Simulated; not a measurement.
# Rh8B4, PBE: a self-consistent calculation at fixed positions

Program: an electronic-structure code (development build), plane waves with its own PAW datasets. The cell is strained, with displaced atoms. It was generated, and needn't be a real material.

## Input

Lengths are in Å, energies in eV and positions fractional. Keys for the starting density, mixing and convergence are left out.

```yaml
crystal:
  lattice:
    - [5.711676, 0.073277, -0.162206]
    - [0.053809, 4.082037, -0.001122]
    - [-0.222659, -0.002098, 7.551278]
  atoms:
    - { symbol: Rh, position: [0.211604, 0.237539, 0.582107] }
    - { symbol: Rh, position: [0.30534, 0.813512, 0.109663] }
    - { symbol: Rh, position: [0.658029, 0.229727, 0.850761] }
    - { symbol: Rh, position: [0.859032, 0.742572, 0.411386] }
    - { symbol: Rh, position: [0.077369, 0.298113, 0.193044] }
    - { symbol: Rh, position: [0.459824, 0.741169, 0.705736] }
    - { symbol: Rh, position: [0.531016, 0.304434, 0.329415] }
    - { symbol: Rh, position: [0.96111, 0.782802, 0.813488] }
    - { symbol: B, position: [0.740121, 0.245362, 0.6312] }
    - { symbol: B, position: [0.743231, 0.736785, 0.068206] }
    - { symbol: B, position: [0.20861, 0.26864, 0.893335] }
    - { symbol: B, position: [0.288448, 0.762045, 0.403914] }
kpoints:
  mp_grid: { grid: [3, 5, 3], shift: [0.0, 0.5, 0.0] }
magnetization:
  spin_polarized: false
scf:
  occupations: { method: fermi_dirac }
  lower_state_search: "off"
hamiltonian:
  pseudopotentials: { kind: paw }
  xc: pbe
basis:
  ecutwfc: 420
```

## Result

- Free energy: -51839.7761 eV per cell, -4319.9813 eV per atom (its zero depends on the PAW datasets)
- Energy extrapolated to zero smearing: -51839.5414 eV per cell
- Valence electrons: 148
- k-points at the start of the run: 23
- Spin: not polarised

Electrons near each atom are the smooth valence density's integral over a sphere (radii in Å: Rh 1.40, B 1.15). The spheres may overlap, only waves up to 11 Å⁻¹ are summed, and the values aren't ionic charges.

| Atom | Electrons |
|---|---|
| Rh 1 | 16.12 |
| Rh 2 | 16.18 |
| Rh 3 | 16.64 |
| Rh 4 | 15.93 |
| Rh 5 | 16.10 |
| Rh 6 | 16.19 |
| Rh 7 | 16.02 |
| Rh 8 | 16.09 |
| B 9 | 3.02 |
| B 10 | 2.19 |
| B 11 | 2.33 |
| B 12 | 2.47 |

Long-wave Fourier components of the smooth valence density, as its integral over the cell times exp(-iG·r), in electrons:

| h k l | d, Å | Re | Im |
|---|---|---|---|
| 0 0 1 | 7.542 | -5.33 | 4.16 |
| 1 0 0 | 5.703 | -1.82 | -8.45 |
| 1 0 -1 | 4.681 | 11.5 | 4.27 |
| 1 0 1 | 4.427 | -7.10 | -6.79 |
| 0 1 0 | 4.081 | 0.65 | 0.17 |
| 0 0 2 | 3.771 | -23.1 | 5.08 |
| 0 1 1 | 3.590 | -4.77 | 12.0 |
| 0 1 -1 | 3.588 | 16.1 | -3.12 |
| 1 1 0 | 3.360 | -2.21 | 4.52 |
| 1 -1 0 | 3.279 | 4.46 | -9.84 |
| 1 0 -2 | 3.233 | 46.2 | -3.39 |
| 1 1 -1 | 3.109 | 21.5 | -10.6 |
| 1 0 2 | 3.065 | -33.4 | -3.31 |
| 1 -1 -1 | 3.045 | -21.6 | 4.74 |

This state isn't known to be the ground state.
